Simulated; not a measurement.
# YRbS2, PBE: a self-consistent calculation at fixed positions

Program: an electronic-structure code (development build), plane waves with its own PAW datasets. The cell matches entry 2105804 of the Crystallography Open Database, at 0.993 times its volume per atom.

## Input

Lengths are in Å, energies in eV and positions fractional. Keys for the starting density, mixing and convergence are left out.

```yaml
crystal:
  lattice:
    - [4.035358, 0.0, 0.0]
    - [-2.017679, 3.494729, 0.0]
    - [-2.017679, 1.16491, 7.591889]
  atoms:
    - { symbol: "Y", position: [0.5, 0.5, 0.5] }
    - { symbol: Rb, position: [0.0, 0.0, 0.0] }
    - { symbol: S, position: [0.2309, 0.7691, 0.6927] }
    - { symbol: S, position: [0.7691, 0.2309, 0.3073] }
kpoints:
  mp_grid: { grid: [5, 5, 3], shift: [0.0, 0.0, 0.5] }
magnetization:
  spin_polarized: false
scf:
  occupations: { method: fermi_dirac }
  lower_state_search: "off"
hamiltonian:
  pseudopotentials: { kind: paw }
  xc: pbe
basis:
  ecutwfc: 420
```

## Result

- Free energy: -8927.6551 eV per cell, -2231.9138 eV per atom (its zero depends on the PAW datasets)
- Energy extrapolated to zero smearing: -8927.6551 eV per cell
- Valence electrons: 32
- k-points at the start of the run: 24
- Spin: not polarised

Electrons near each atom are the smooth valence density's integral over a sphere (radii in Å: Y 1.40, Rb 1.40, S 1.32). The spheres may overlap, only waves up to 11 Å⁻¹ are summed, and the values aren't ionic charges.

| Atom | Electrons |
|---|---|
| Y 1 | 8.83 |
| Rb 2 | 7.49 |
| S 3 | 5.40 |
| S 4 | 5.40 |

Long-wave Fourier components of the smooth valence density, as its integral over the cell times exp(-iG·r), in electrons:

| h k l | d, Å | Re | Im |
|---|---|---|---|
| 0 0 1 | 7.592 | -5.57 | 0.00 |
| 0 0 2 | 3.796 | 6.23 | 0.00 |
| 0 1 0 | 3.454 | -0.27 | 0.00 |
| 1 -1 -1 | 3.454 | -0.27 | 0.00 |
| 1 0 0 | 3.454 | -0.27 | 0.00 |
| 0 1 1 | 3.341 | 4.37 | 0.00 |
| 1 0 -1 | 3.341 | 4.37 | 0.00 |
| 1 -1 0 | 3.341 | 4.37 | 0.00 |
| 0 1 -1 | 2.978 | 14.1 | 0.00 |
| 1 0 1 | 2.978 | 14.1 | 0.00 |
| 1 -1 -2 | 2.978 | 14.1 | 0.00 |
| 0 1 2 | 2.773 | 1.59 | 0.00 |
| 1 0 -2 | 2.773 | 1.59 | 0.00 |
| 1 -1 1 | 2.773 | 1.59 | 0.00 |

This state isn't known to be the ground state.
